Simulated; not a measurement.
# Ag2AsPbO4, PBE: a self-consistent calculation at fixed positions

Program: an electronic-structure code (development build), plane waves with its own PAW datasets. The cell is a known structure type with other elements put in, then strained and with its atoms displaced. It was generated, and needn't be a real material.

## Input

Lengths are in Å, energies in eV and positions fractional. Keys for the starting density, mixing and convergence are left out.

```yaml
crystal:
  lattice:
    - [-2.700808, 2.827609, 3.549777]
    - [2.692527, -2.740748, 3.470465]
    - [2.773703, 2.813643, -3.477368]
  atoms:
    - { symbol: Ag, position: [0.262967, 0.765407, 0.546786] }
    - { symbol: Ag, position: [0.754655, 0.244011, 0.475416] }
    - { symbol: As, position: [0.982624, 0.006389, 0.004438] }
    - { symbol: Pb, position: [0.518583, 0.49993, 0.00382] }
    - { symbol: O, position: [0.036921, 0.705111, 0.030128] }
    - { symbol: O, position: [0.327765, 0.314318, 0.365208] }
    - { symbol: O, position: [0.685424, 0.00699, 0.970423] }
    - { symbol: O, position: [0.963593, 0.976473, 0.6641] }
kpoints:
  mp_grid: { grid: [4, 4, 5], shift: [0.5, 0.0, 0.0] }
magnetization:
  spin_polarized: false
scf:
  occupations: { method: fermi_dirac }
  lower_state_search: "off"
hamiltonian:
  pseudopotentials: { kind: paw }
  xc: pbe
basis:
  ecutwfc: 420
```

## Result

- Free energy: -34206.2300 eV per cell, -4275.7788 eV per atom (its zero depends on the PAW datasets)
- Energy extrapolated to zero smearing: -34206.1950 eV per cell
- Valence electrons: 91
- k-points at the start of the run: 40
- Spin: not polarised

Electrons near each atom are the smooth valence density's integral over a sphere (radii in Å: Ag 1.40, As 1.40, Pb 1.40, O 0.95). The spheres may overlap, only waves up to 11 Å⁻¹ are summed, and the values aren't ionic charges.

| Atom | Electrons |
|---|---|
| Ag 1 | 18.28 |
| Ag 2 | 18.17 |
| As 3 | 17.59 |
| Pb 4 | 11.84 |
| O 5 | 5.79 |
| O 6 | 5.70 |
| O 7 | 6.10 |
| O 8 | 5.81 |

Long-wave Fourier components of the smooth valence density, as its integral over the cell times exp(-iG·r), in electrons:

| h k l | d, Å | Re | Im |
|---|---|---|---|
| 1 0 0 | 4.451 | 6.79 | 2.64 |
| 0 1 -1 | 4.342 | 12.4 | 0.11 |
| 1 0 -1 | 4.318 | 3.36 | 3.52 |
| 0 1 0 | 4.306 | 10.8 | 0.24 |
| 0 0 1 | 3.977 | -4.11 | 1.99 |
| 1 -1 0 | 3.874 | -3.66 | 1.44 |
| 1 1 -1 | 3.509 | -12.0 | 0.61 |
| 1 -1 1 | 2.819 | 29.0 | -1.40 |
| 1 -1 -1 | 2.732 | 31.8 | 1.69 |
| 1 1 0 | 2.652 | 37.8 | 10.6 |
| 2 0 -1 | 2.626 | 36.7 | -11.5 |
| 1 1 -2 | 2.611 | 35.1 | 14.3 |
| 0 2 -1 | 2.576 | 37.0 | -11.7 |
| 1 0 1 | 2.399 | 5.33 | 8.72 |

This state isn't known to be the ground state.
